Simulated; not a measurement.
# B2Co3Hf, a composed functional: a self-consistent calculation at fixed positions

Program: an electronic-structure code (development build), plane waves with its own PAW datasets. The cell is strained, with displaced atoms. It was generated, and needn't be a real material.

## Input

Lengths are in Å, energies in eV and positions fractional. Keys for the starting density, mixing and convergence are left out.

```yaml
crystal:
  lattice:
    - [2.555084, 4.215707, 0.002075]
    - [-2.458204, 4.159773, 0.018036]
    - [-0.010012, 0.007283, 3.088418]
  atoms:
    - { symbol: B, position: [0.34158, 0.328953, 0.993358] }
    - { symbol: B, position: [0.681131, 0.660225, 0.023198] }
    - { symbol: Co, position: [0.494413, 0.499355, 0.489598] }
    - { symbol: Co, position: [0.49858, 0.991336, 0.491268] }
    - { symbol: Co, position: [0.997703, 0.494747, 0.499526] }
    - { symbol: Hf, position: [0.995764, 0.994444, 0.988799] }
kpoints:
  mp_grid: { grid: [3, 3, 4], shift: [0, 0, 0] }
magnetization:
  spin_polarized: false
scf:
  occupations: { method: fermi_dirac, width: 0.1299 }
hamiltonian:
  pseudopotentials: { kind: paw }
  xc: { exchange: pbesol, correlation: pbesol, exx: { coeff: 0.279 } }
basis:
  ecutwfc: 420
```

## Result

The hybrid ran on the mesh above. Its free energy and density were then corrected to a 4×4×6 mesh, by adding the change that a PBEsol run showed between the two meshes.

- Free energy: -31247.5763 eV per cell, -5207.9294 eV per atom (its zero depends on the PAW datasets)
- Valence electrons: 83
- k-points at the start of the run: 19
- Spin: not polarised

Electrons near each atom are the smooth valence density's integral over a sphere (radii in Å: B 1.15, Co 1.39, Hf 1.40). The spheres may overlap, only waves up to 11 Å⁻¹ are summed, and the values aren't ionic charges.

| Atom | Electrons |
|---|---|
| B 1 | 2.94 |
| B 2 | 2.99 |
| Co 3 | 17.53 |
| Co 4 | 17.49 |
| Co 5 | 17.46 |
| Hf 6 | 23.72 |

Long-wave Fourier components of the smooth valence density, as its integral over the cell times exp(-iG·r), in electrons:

| h k l | d, Å | Re | Im |
|---|---|---|---|
| 1 0 0 | 4.344 | 4.31 | 0.27 |
| 0 1 0 | 4.258 | 4.14 | 0.91 |
| 1 1 0 | 4.187 | 4.11 | 0.32 |
| 0 0 1 | 3.088 | -18.2 | -0.52 |
| 1 0 -1 | 2.521 | 25.5 | -1.67 |
| 1 0 1 | 2.514 | 25.7 | 3.26 |
| 0 1 1 | 2.510 | 25.7 | 1.57 |
| 1 -1 0 | 2.506 | 5.52 | 0.74 |
| 1 1 1 | 2.491 | 25.1 | 2.81 |
| 0 1 -1 | 2.491 | 25.2 | -0.99 |
| 1 1 -1 | 2.480 | 25.5 | 0.74 |
| 2 1 0 | 2.462 | 5.31 | 0.35 |
| 1 2 0 | 2.415 | 5.16 | 0.48 |
| 2 0 0 | 2.172 | 43.2 | 2.02 |

This state isn't known to be the ground state.
